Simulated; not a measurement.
# O10RbNb3Sr2, r2SCAN: a self-consistent calculation at fixed positions

Program: an electronic-structure code (development build), plane waves with its own PAW datasets. The cell is strained, with displaced atoms. It was generated, and needn't be a real material.

## Input

Lengths are in Å, energies in eV and positions fractional. Keys for the starting density, mixing and convergence are left out.

```yaml
crystal:
  lattice:
    - [3.88117212, -0.00800948, 0.02466062]
    - [-0.00800948, 3.92997569, -0.01969757]
    - [0.096701, -0.07723953, 15.15698756]
  atoms:
    - { symbol: O, position: [0.00055241, 0.49636098, 0.26325464] }
    - { symbol: O, position: [0.50923384, 0.01426786, 0.26553281] }
    - { symbol: O, position: [0.00729812, 0.50767584, 0.73539228] }
    - { symbol: O, position: [0.49319576, 0.0065443, 0.7364932] }
    - { symbol: O, position: [0.98233746, 0.00828255, 0.40130678] }
    - { symbol: O, position: [0.98751091, 0.00544216, 0.60136953] }
    - { symbol: Rb, position: [0.49557906, 0.50644784, 0.5056155] }
    - { symbol: O, position: [0.00623067, 0.47645565, 0.99519113] }
    - { symbol: O, position: [0.51573573, 0.99675323, 0.00191997] }
    - { symbol: Nb, position: [0.99199933, 0.99874731, 0.99777929] }
    - { symbol: Nb, position: [0.00932444, 0.01123943, 0.28657856] }
    - { symbol: Nb, position: [0.99717131, 0.00241214, 0.70732644] }
    - { symbol: Sr, position: [0.50917289, 0.50878661, 0.14386679] }
    - { symbol: Sr, position: [0.51828588, 0.49905343, 0.85435581] }
    - { symbol: O, position: [0.99351056, 0.00228468, 0.13056848] }
    - { symbol: O, position: [0.00494856, 0.9949107, 0.87274597] }
kpoints:
  mp_grid: { grid: [5, 5, 2], shift: [0.0, 0.0, 0.0] }
magnetization:
  spin_polarized: false
scf:
  occupations: { method: fermi_dirac }
  lower_state_search: "off"
hamiltonian:
  pseudopotentials: { kind: paw }
  xc: r2scan
basis:
  ecutwfc: 500
```

## Result

- Free energy: -29786.8617 eV per cell, -1861.6789 eV per atom (its zero depends on the PAW datasets)
- Energy extrapolated to zero smearing: -29786.8617 eV per cell
- Valence electrons: 128
- k-points at the start of the run: 26
- Spin: not polarised

Electrons near each atom are the smooth valence density's integral over a sphere (radii in Å: O 0.95, Rb 1.40, Nb 1.40, Sr 1.40). The spheres may overlap, only waves up to 11 Å⁻¹ are summed, and the values aren't ionic charges.

| Atom | Electrons |
|---|---|
| O 1 | 5.82 |
| O 2 | 5.84 |
| O 3 | 5.81 |
| O 4 | 5.82 |
| O 5 | 5.78 |
| O 6 | 5.97 |
| Rb 7 | 7.44 |
| O 8 | 5.86 |
| O 9 | 5.88 |
| Nb 10 | 12.45 |
| Nb 11 | 12.37 |
| Nb 12 | 12.80 |
| Sr 13 | 8.03 |
| Sr 14 | 8.03 |
| O 15 | 5.74 |
| O 16 | 5.78 |

Long-wave Fourier components of the smooth valence density, as its integral over the cell times exp(-iG·r), in electrons:

| h k l | d, Å | Re | Im |
|---|---|---|---|
| 0 0 1 | 15.155 | 17.9 | 0.49 |
| 0 0 2 | 7.578 | -13.4 | -0.76 |
| 0 0 3 | 5.052 | 15.2 | 1.98 |
| 0 1 0 | 3.930 | 28.4 | -1.71 |
| 1 0 0 | 3.881 | 28.2 | 2.15 |
| 0 1 -1 | 3.813 | 2.09 | 0.39 |
| 0 1 1 | 3.795 | 0.10 | -0.38 |
| 0 0 4 | 3.789 | 22.7 | 1.22 |
| 1 0 1 | 3.771 | 1.41 | 0.86 |
| 1 0 -1 | 3.748 | 0.93 | 0.77 |
| 0 1 -2 | 3.503 | -5.82 | 0.71 |
| 0 1 2 | 3.474 | -4.72 | 0.34 |
| 1 0 2 | 3.472 | -5.33 | 1.34 |
| 1 0 -2 | 3.437 | -5.37 | 0.78 |

This state isn't known to be the ground state.
